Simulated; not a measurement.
# Ba2ErMoO6, PBE: a self-consistent calculation at fixed positions

Program: an electronic-structure code (development build), plane waves with its own PAW datasets. The cell is a known structure type with other elements put in, at an estimated volume. It was generated, and needn't be a real material.

## Input

Lengths are in Å, energies in eV and positions fractional. Keys for the starting density, mixing and convergence are left out.

```yaml
crystal:
  lattice:
    - [0.0, 4.14013842, 4.14013842]
    - [4.14013842, 0.0, 4.14013842]
    - [4.14013842, 4.14013842, 0.0]
  atoms:
    - { symbol: Ba, position: [0.25, 0.25, 0.25] }
    - { symbol: Ba, position: [0.75, 0.75, 0.75] }
    - { symbol: Er, position: [0.0, 0.0, 0.0] }
    - { symbol: Mo, position: [0.5, 0.5, 0.5] }
    - { symbol: O, position: [0.72814, 0.27186, 0.27186] }
    - { symbol: O, position: [0.27186, 0.72814, 0.27186] }
    - { symbol: O, position: [0.27186, 0.72814, 0.72814] }
    - { symbol: O, position: [0.72814, 0.27186, 0.72814] }
    - { symbol: O, position: [0.27186, 0.27186, 0.72814] }
    - { symbol: O, position: [0.72814, 0.72814, 0.27186] }
kpoints:
  mp_grid: { grid: [4, 4, 4], shift: [0.0, 0.0, 0.0] }
magnetization:
  spin_polarized: true
scf:
  occupations: { method: fermi_dirac, width: 0.0166 }
hamiltonian:
  pseudopotentials: { kind: paw }
  xc: pbe
basis:
  ecutwfc: 420
```

## Result

- Free energy: -32359.1387 eV per cell, -3235.9139 eV per atom (its zero depends on the PAW datasets)
- Energy extrapolated to zero smearing: -32359.1348 eV per cell
- Valence electrons: 92
- k-points at the start of the run: 36 (the crystal's symmetry wasn't imposed)
- Spin: collinear
- Total spin moment of the cell: about 2.4 μB

Electrons near each atom are the smooth valence density's integral over a sphere (radii in Å: Ba 1.40, Er 1.40, Mo 1.40, O 0.95). The spheres may overlap, only waves up to 11 Å⁻¹ are summed, and the values aren't ionic charges. The spin moments are the program's own, from other spheres that don't overlap.

| Atom | Electrons | Spin moment, μB |
|---|---|---|
| Ba 1 | 7.39 | -0.01 |
| Ba 2 | 7.39 | -0.01 |
| Er 3 | 20.24 | 2.64 |
| Mo 4 | 14.19 | -0.15 |
| O 5 | 5.76 | 0.00 |
| O 6 | 5.76 | 0.00 |
| O 7 | 5.76 | 0.00 |
| O 8 | 5.76 | 0.00 |
| O 9 | 5.76 | 0.00 |
| O 10 | 5.76 | 0.00 |

Long-wave Fourier components of the smooth valence density, as its integral over the cell times exp(-iG·r), in electrons:

| h k l | d, Å | Re | Im |
|---|---|---|---|
| 0 0 1 | 4.781 | 3.08 | 0.00 |
| 0 1 0 | 4.781 | 3.08 | 0.00 |
| 1 0 0 | 4.781 | 3.08 | 0.00 |
| 1 1 1 | 4.781 | 3.08 | 0.00 |
| 0 1 1 | 4.140 | 27.0 | 0.00 |
| 1 0 1 | 4.140 | 27.0 | 0.00 |
| 1 1 0 | 4.140 | 27.0 | 0.00 |
| 0 1 -1 | 2.928 | 19.9 | 0.00 |
| 1 0 -1 | 2.928 | 19.9 | 0.00 |
| 1 1 2 | 2.928 | 19.9 | 0.00 |
| 1 2 1 | 2.928 | 19.9 | 0.00 |
| 1 -1 0 | 2.928 | 19.9 | 0.00 |
| 2 1 1 | 2.928 | 19.9 | 0.00 |
| 1 1 -1 | 2.497 | 7.60 | 0.00 |

This state isn't known to be the ground state. An open f shell has many self-consistent states, and a run often ends in a higher one.
